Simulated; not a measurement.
# Si2Pt2LaI2O2Br2, PBEsol: a self-consistent calculation at fixed positions

Program: an electronic-structure code (development build), plane waves with its own PAW datasets. The cell is a stack of two films. It was generated, and needn't be a real material.

## Input

Lengths are in Å, energies in eV and positions fractional. Keys for the starting density, mixing and convergence are left out.

```yaml
crystal:
  lattice:
    - [8.258285, -0.005068, -0.183808]
    - [0.542478, 4.165571, -0.023944]
    - [-0.154779, -0.019936, 7.276453]
  atoms:
    - { symbol: Si, position: [0.459613, 0.022828, 0.136132] }
    - { symbol: Si, position: [0.870634, 0.387872, 0.211883] }
    - { symbol: Pt, position: [0.726462, 0.902948, 0.067585] }
    - { symbol: Pt, position: [0.567416, 0.524701, 0.29873] }
    - { symbol: La, position: [0.18685, 0.694653, 0.166812] }
    - { symbol: I, position: [0.343737, 0.033823, 0.794748] }
    - { symbol: I, position: [0.027775, 0.512704, 0.541904] }
    - { symbol: O, position: [0.163614, 0.055112, 0.573868] }
    - { symbol: O, position: [0.234889, 0.440419, 0.856705] }
    - { symbol: Br, position: [0.521243, 0.99452, 0.562335] }
    - { symbol: Br, position: [0.803762, 0.493545, 0.821354] }
kpoints:
  mp_grid: { grid: [3, 4, 3], shift: [0.5, 0.0, 0.5] }
magnetization:
  spin_polarized: false
scf:
  occupations: { method: fermi_dirac }
  lower_state_search: "off"
hamiltonian:
  pseudopotentials: { kind: paw }
  xc: pbesol
basis:
  ecutwfc: 420
```

## Result

- Free energy: -53625.0439 eV per cell, -4875.0040 eV per atom (its zero depends on the PAW datasets)
- Energy extrapolated to zero smearing: -53624.9450 eV per cell
- Valence electrons: 115
- k-points at the start of the run: 19
- Spin: not polarised

Electrons near each atom are the smooth valence density's integral over a sphere (radii in Å: Si 1.40, Pt 1.40, La 1.40, I 1.40, O 0.95, Br 1.40). The spheres may overlap, only waves up to 11 Å⁻¹ are summed, and the values aren't ionic charges.

| Atom | Electrons |
|---|---|
| Si 1 | 3.68 |
| Si 2 | 3.15 |
| Pt 3 | 17.04 |
| Pt 4 | 16.94 |
| La 5 | 8.20 |
| I 6 | 15.53 |
| I 7 | 15.08 |
| O 8 | 5.56 |
| O 9 | 5.67 |
| Br 10 | 6.28 |
| Br 11 | 6.11 |

Long-wave Fourier components of the smooth valence density, as its integral over the cell times exp(-iG·r), in electrons:

| h k l | d, Å | Re | Im |
|---|---|---|---|
| 1 0 0 | 8.184 | -8.89 | -3.20 |
| 0 0 1 | 7.271 | 2.35 | -2.40 |
| 1 0 -1 | 5.554 | -30.8 | 0.55 |
| 1 0 1 | 5.325 | 10.9 | 19.0 |
| 0 1 0 | 4.166 | -4.36 | 8.88 |
| 2 0 0 | 4.092 | -6.26 | -12.2 |
| 1 1 0 | 3.921 | -22.8 | -5.06 |
| 0 0 2 | 3.636 | -4.03 | -7.74 |
| 2 0 -1 | 3.633 | -11.9 | 18.9 |
| 0 1 -1 | 3.623 | 2.95 | -6.83 |
| 0 1 1 | 3.606 | 27.4 | 19.9 |
| 1 -1 0 | 3.534 | -6.03 | -3.73 |
| 2 0 1 | 3.503 | -50.0 | 2.16 |
| 1 1 -1 | 3.489 | -8.07 | 33.8 |

This state isn't known to be the ground state.
